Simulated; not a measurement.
# Fe2Sb4Tm4, r2SCAN: a self-consistent calculation at fixed positions

Program: an electronic-structure code (development build), plane waves with its own PAW datasets. The cell is a known structure type with other elements put in, then strained and with its atoms displaced. It was generated, and needn't be a real material.

## Input

Lengths are in Å, energies in eV and positions fractional. Keys for the starting density, mixing and convergence are left out.

```yaml
crystal:
  lattice:
    - [-0.020588, 4.549114, 0.014281]
    - [5.711685, -2.300548, -0.012773]
    - [-0.528454, 2.246891, -9.429331]
  atoms:
    - { symbol: Fe, position: [0.245665, 0.902983, 0.371896] }
    - { symbol: Fe, position: [0.734621, 0.090087, 0.626555] }
    - { symbol: Sb, position: [0.35926, 0.267632, 0.567285] }
    - { symbol: Sb, position: [0.6371, 0.722064, 0.440617] }
    - { symbol: Sb, position: [0.498041, 0.876393, 0.886652] }
    - { symbol: Sb, position: [0.504127, 0.13193, 0.123902] }
    - { symbol: Tm, position: [0.975935, 0.670447, 0.673822] }
    - { symbol: Tm, position: [0.002459, 0.337202, 0.31917] }
    - { symbol: Tm, position: [0.176915, 0.25988, 0.890124] }
    - { symbol: Tm, position: [0.818469, 0.735944, 0.106007] }
kpoints:
  mp_grid: { grid: [4, 3, 2], shift: [0.5, 0.5, 0.5] }
magnetization:
  spin_polarized: false
scf:
  occupations: { method: methfessel_paxton, width: 0.0257 }
hamiltonian:
  pseudopotentials: { kind: paw }
  xc: r2scan
basis:
  ecutwfc: 500
```

## Result

- Free energy: -86659.5365 eV per cell, -8665.9536 eV per atom (its zero depends on the PAW datasets)
- Energy extrapolated to zero smearing: -86659.5367 eV per cell
- Valence electrons: 184
- k-points at the start of the run: 12
- Spin: not polarised

Electrons near each atom are the smooth valence density's integral over a sphere (radii in Å: Fe 1.40, Sb 1.40, Tm 1.40). The spheres may overlap, only waves up to 11 Å⁻¹ are summed, and the values aren't ionic charges.

| Atom | Electrons |
|---|---|
| Fe 1 | 15.56 |
| Fe 2 | 15.58 |
| Sb 3 | 13.31 |
| Sb 4 | 13.32 |
| Sb 5 | 13.35 |
| Sb 6 | 13.36 |
| Tm 7 | 20.84 |
| Tm 8 | 20.84 |
| Tm 9 | 20.86 |
| Tm 10 | 20.85 |

Long-wave Fourier components of the smooth valence density, as its integral over the cell times exp(-iG·r), in electrons:

| h k l | d, Å | Re | Im |
|---|---|---|---|
| 0 0 1 | 9.437 | -12.0 | -0.16 |
| 0 1 0 | 5.693 | 14.9 | 0.40 |
| 0 1 -1 | 4.995 | 2.72 | -2.48 |
| 0 1 1 | 4.762 | 8.18 | 0.53 |
| 0 0 2 | 4.718 | 2.16 | -1.80 |
| 1 -1 1 | 4.148 | 10.2 | 5.07 |
| 1 0 0 | 4.132 | 15.0 | 2.65 |
| 1 -1 0 | 4.123 | 3.82 | -2.72 |
| 1 0 1 | 4.087 | -0.52 | -1.69 |
| 0 1 -2 | 3.733 | -5.84 | 3.17 |
| 1 0 -1 | 3.542 | -11.1 | 0.29 |
| 0 1 2 | 3.540 | 22.8 | 3.01 |
| 1 -1 2 | 3.538 | -16.1 | -0.94 |
| 1 -1 -1 | 3.492 | 16.6 | -1.11 |

This state isn't known to be the ground state.
